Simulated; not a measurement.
# Rh2Zr4, r2SCAN: a self-consistent calculation at fixed positions

Program: an electronic-structure code (development build), plane waves with its own PAW datasets. The cell matches entry 1524522 of the Crystallography Open Database, at 1.044 times its volume per atom.

## Input

Lengths are in Å, energies in eV and positions fractional. Keys for the starting density, mixing and convergence are left out.

```yaml
crystal:
  lattice:
    - [-3.29499333, 3.29499333, 2.84304766]
    - [3.29499333, -3.29499333, 2.84304766]
    - [3.29499333, 3.29499333, -2.84304766]
  atoms:
    - { symbol: Rh, position: [0.25, 0.25, 0.0] }
    - { symbol: Rh, position: [0.75, 0.75, 0.0] }
    - { symbol: Zr, position: [0.6667, 0.1667, 0.8334] }
    - { symbol: Zr, position: [0.1667, 0.3333, 0.5] }
    - { symbol: Zr, position: [0.3333, 0.8333, 0.1666] }
    - { symbol: Zr, position: [0.8333, 0.6667, 0.5] }
kpoints:
  mp_grid: { grid: [4, 4, 4], shift: [0.5, 0.5, 0.5] }
magnetization:
  spin_polarized: false
scf:
  occupations: { method: fermi_dirac }
  lower_state_search: "off"
hamiltonian:
  pseudopotentials: { kind: paw }
  xc: r2scan
basis:
  ecutwfc: 500
```

## Result

- Free energy: -29614.2660 eV per cell, -4935.7110 eV per atom (its zero depends on the PAW datasets)
- Energy extrapolated to zero smearing: -29614.1358 eV per cell
- Valence electrons: 82
- k-points at the start of the run: 11
- Spin: not polarised

Electrons near each atom are the smooth valence density's integral over a sphere (radii in Å: Rh 1.40, Zr 1.40). The spheres may overlap, only waves up to 11 Å⁻¹ are summed, and the values aren't ionic charges.

| Atom | Electrons |
|---|---|
| Rh 1 | 16.47 |
| Rh 2 | 16.47 |
| Zr 3 | 9.96 |
| Zr 4 | 9.96 |
| Zr 5 | 9.96 |
| Zr 6 | 9.96 |

Long-wave Fourier components of the smooth valence density, as its integral over the cell times exp(-iG·r), in electrons:

| h k l | d, Å | Re | Im |
|---|---|---|---|
| 0 0 1 | 4.660 | 19.2 | 0.00 |
| 1 -1 0 | 4.660 | 19.2 | 0.00 |
| 1 -1 1 | 3.295 | 10.1 | 0.00 |
| 1 -1 -1 | 3.295 | 10.1 | 0.00 |
| 1 1 -1 | 2.843 | 1.40 | 0.00 |
| 0 1 1 | 2.617 | 14.7 | 0.00 |
| 0 1 -2 | 2.617 | -14.7 | 0.00 |
| 1 0 1 | 2.617 | -14.7 | 0.00 |
| 1 0 -2 | 2.617 | 14.7 | 0.00 |
| 1 -2 0 | 2.617 | -14.7 | 0.00 |
| 1 -2 1 | 2.617 | 14.7 | 0.00 |
| 2 -1 0 | 2.617 | 14.7 | 0.00 |
| 2 -1 -1 | 2.617 | -14.7 | 0.00 |
| 0 2 -1 | 2.427 | -21.6 | 0.00 |

This state isn't known to be the ground state.
